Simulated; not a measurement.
# Tl3S3Sb, a composed functional: a self-consistent calculation at fixed positions

Program: an electronic-structure code (development build), plane waves with its own PAW datasets. The cell is a known structure type with other elements put in, at an estimated volume. It was generated, and needn't be a real material.

## Input

Lengths are in Å, energies in eV and positions fractional. Keys for the starting density, mixing and convergence are left out.

```yaml
crystal:
  lattice:
    - [4.851319, 2.800907, 2.324573]
    - [-4.851319, 2.800907, 2.324573]
    - [0.0, -5.601824, 2.324573]
  atoms:
    - { symbol: Tl, position: [0.2052, 0.2052, 0.5896] }
    - { symbol: Tl, position: [0.5896, 0.2052, 0.2052] }
    - { symbol: Tl, position: [0.2052, 0.5896, 0.2052] }
    - { symbol: S, position: [0.6532, 0.6532, 0.0376] }
    - { symbol: S, position: [0.0376, 0.6532, 0.6532] }
    - { symbol: S, position: [0.6532, 0.0376, 0.6532] }
    - { symbol: Sb, position: [0.745, 0.745, 0.745] }
kpoints:
  mp_grid: { grid: [2, 2, 2], shift: [0, 0, 0] }
magnetization:
  spin_polarized: false
scf:
  occupations: { method: gaussian, width: 0.128 }
hamiltonian:
  pseudopotentials: { kind: paw }
  xc:
    exchange: pbe
    correlation: pbe
    exx: { coeff: 0.132, omega: 0.316 }
basis:
  ecutwfc: 420
```

## Result

The hybrid ran on the mesh above. Its free energy and density were then corrected to a 4×4×4 mesh, by adding the change that a PBE run showed between the two meshes.

- Free energy: -43530.9937 eV per cell, -6218.7134 eV per atom (its zero depends on the PAW datasets)
- Valence electrons: 72
- k-points at the start of the run: 4
- Spin: not polarised

Electrons near each atom are the smooth valence density's integral over a sphere (radii in Å: Tl 1.40, S 1.32, Sb 1.40). The spheres may overlap, only waves up to 11 Å⁻¹ are summed, and the values aren't ionic charges.

| Atom | Electrons |
|---|---|
| Tl 1 | 11.17 |
| Tl 2 | 11.17 |
| Tl 3 | 11.17 |
| S 4 | 5.45 |
| S 5 | 5.45 |
| S 6 | 5.45 |
| Sb 7 | 13.72 |

Long-wave Fourier components of the smooth valence density, as its integral over the cell times exp(-iG·r), in electrons:

| h k l | d, Å | Re | Im |
|---|---|---|---|
| 0 0 1 | 5.366 | -4.24 | 4.50 |
| 0 1 0 | 5.366 | -4.24 | 4.50 |
| 1 0 0 | 5.366 | -4.24 | 4.50 |
| 0 1 -1 | 4.851 | 4.66 | 0.00 |
| 1 0 -1 | 4.851 | 4.66 | 0.00 |
| 1 -1 0 | 4.851 | 4.66 | 0.00 |
| 1 1 -1 | 3.599 | -4.53 | 21.1 |
| 1 -1 1 | 3.599 | -4.53 | 21.1 |
| 1 -1 -1 | 3.599 | -4.53 | -21.1 |
| 0 1 1 | 3.221 | -14.6 | 12.4 |
| 1 0 1 | 3.221 | -14.6 | 12.4 |
| 1 1 0 | 3.221 | -14.6 | 12.4 |
| 0 1 -2 | 2.890 | 6.97 | -7.52 |
| 1 0 -2 | 2.890 | 6.97 | -7.52 |

This state isn't known to be the ground state.
